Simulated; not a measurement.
# Zn2Te2N4H8, r2SCAN: a self-consistent calculation at fixed positions

Program: an electronic-structure code (development build), plane waves with its own PAW datasets. The cell is disordered. It was generated, and needn't be a real material.

## Input

Lengths are in Å, energies in eV and positions fractional. Keys for the starting density, mixing and convergence are left out.

```yaml
crystal:
  lattice:
    - [6.497743, -0.416715, -0.068219]
    - [-0.540379, 5.545495, 0.514743]
    - [0.361358, -0.706526, 5.944635]
  atoms:
    - { symbol: Zn, position: [0.599761, 0.951097, 0.468431] }
    - { symbol: Zn, position: [0.628633, 0.002653, 0.964045] }
    - { symbol: Te, position: [0.372785, 0.404942, 0.466185] }
    - { symbol: Te, position: [0.137943, 0.688683, 0.85464] }
    - { symbol: "N", position: [0.23705, 0.204425, 0.892506] }
    - { symbol: "N", position: [0.963579, 0.128643, 0.658813] }
    - { symbol: H, position: [0.689202, 0.320303, 0.236085] }
    - { symbol: H, position: [0.128981, 0.671073, 0.341223] }
    - { symbol: H, position: [0.47868, 0.35751, 0.059611] }
    - { symbol: H, position: [0.205396, 0.979347, 0.543343] }
    - { symbol: "N", position: [0.262249, 0.984858, 0.21826] }
    - { symbol: "N", position: [0.902436, 0.81034, 0.221274] }
    - { symbol: H, position: [0.631551, 0.596984, 0.171191] }
    - { symbol: H, position: [0.793735, 0.470816, 0.003548] }
    - { symbol: H, position: [0.952212, 0.268347, 0.970076] }
    - { symbol: H, position: [0.397662, 0.698533, 0.158595] }
kpoints:
  mp_grid: { grid: [3, 3, 3], shift: [0.5, 0.5, 0.5] }
magnetization:
  spin_polarized: false
scf:
  occupations: { method: fermi_dirac }
  lower_state_search: "off"
hamiltonian:
  pseudopotentials: { kind: paw }
  xc: r2scan
basis:
  ecutwfc: 500
```

## Result

- Free energy: -22276.9696 eV per cell, -1392.3106 eV per atom (its zero depends on the PAW datasets)
- Energy extrapolated to zero smearing: -22276.8624 eV per cell
- Valence electrons: 84
- k-points at the start of the run: 14
- Spin: not polarised

Electrons near each atom are the smooth valence density's integral over a sphere (radii in Å: Zn 1.40, Te 1.40, N 1.02, H 0.66). The spheres may overlap, only waves up to 11 Å⁻¹ are summed, and the values aren't ionic charges.

| Atom | Electrons |
|---|---|
| Zn 1 | 10.75 |
| Zn 2 | 10.71 |
| Te 3 | 13.81 |
| Te 4 | 13.70 |
| N 5 | 4.21 |
| N 6 | 4.20 |
| H 7 | 0.48 |
| H 8 | 0.42 |
| H 9 | 0.46 |
| H 10 | 0.44 |
| N 11 | 4.24 |
| N 12 | 4.22 |
| H 13 | 0.47 |
| H 14 | 0.46 |
| H 15 | 0.43 |
| H 16 | 0.47 |

Long-wave Fourier components of the smooth valence density, as its integral over the cell times exp(-iG·r), in electrons:

| h k l | d, Å | Re | Im |
|---|---|---|---|
| 1 0 0 | 6.418 | -9.19 | -11.2 |
| 0 0 1 | 5.986 | -0.17 | 2.84 |
| 0 1 0 | 5.521 | 12.6 | 4.54 |
| 1 -1 0 | 4.560 | -4.21 | 8.58 |
| 1 0 1 | 4.498 | 17.5 | 11.8 |
| 1 0 -1 | 4.266 | 6.14 | -7.75 |
| 0 1 -1 | 4.105 | 5.01 | 9.55 |
| 0 1 1 | 4.014 | 5.60 | 6.12 |
| 1 1 0 | 3.890 | -7.03 | 25.3 |
| 1 -1 1 | 3.730 | -20.3 | -17.0 |
| 1 -1 -1 | 3.533 | -9.53 | 0.89 |
| 1 1 1 | 3.286 | -3.87 | 1.83 |
| 1 1 -1 | 3.238 | 3.07 | -5.00 |
| 2 0 0 | 3.209 | -2.30 | -12.3 |

This state isn't known to be the ground state.
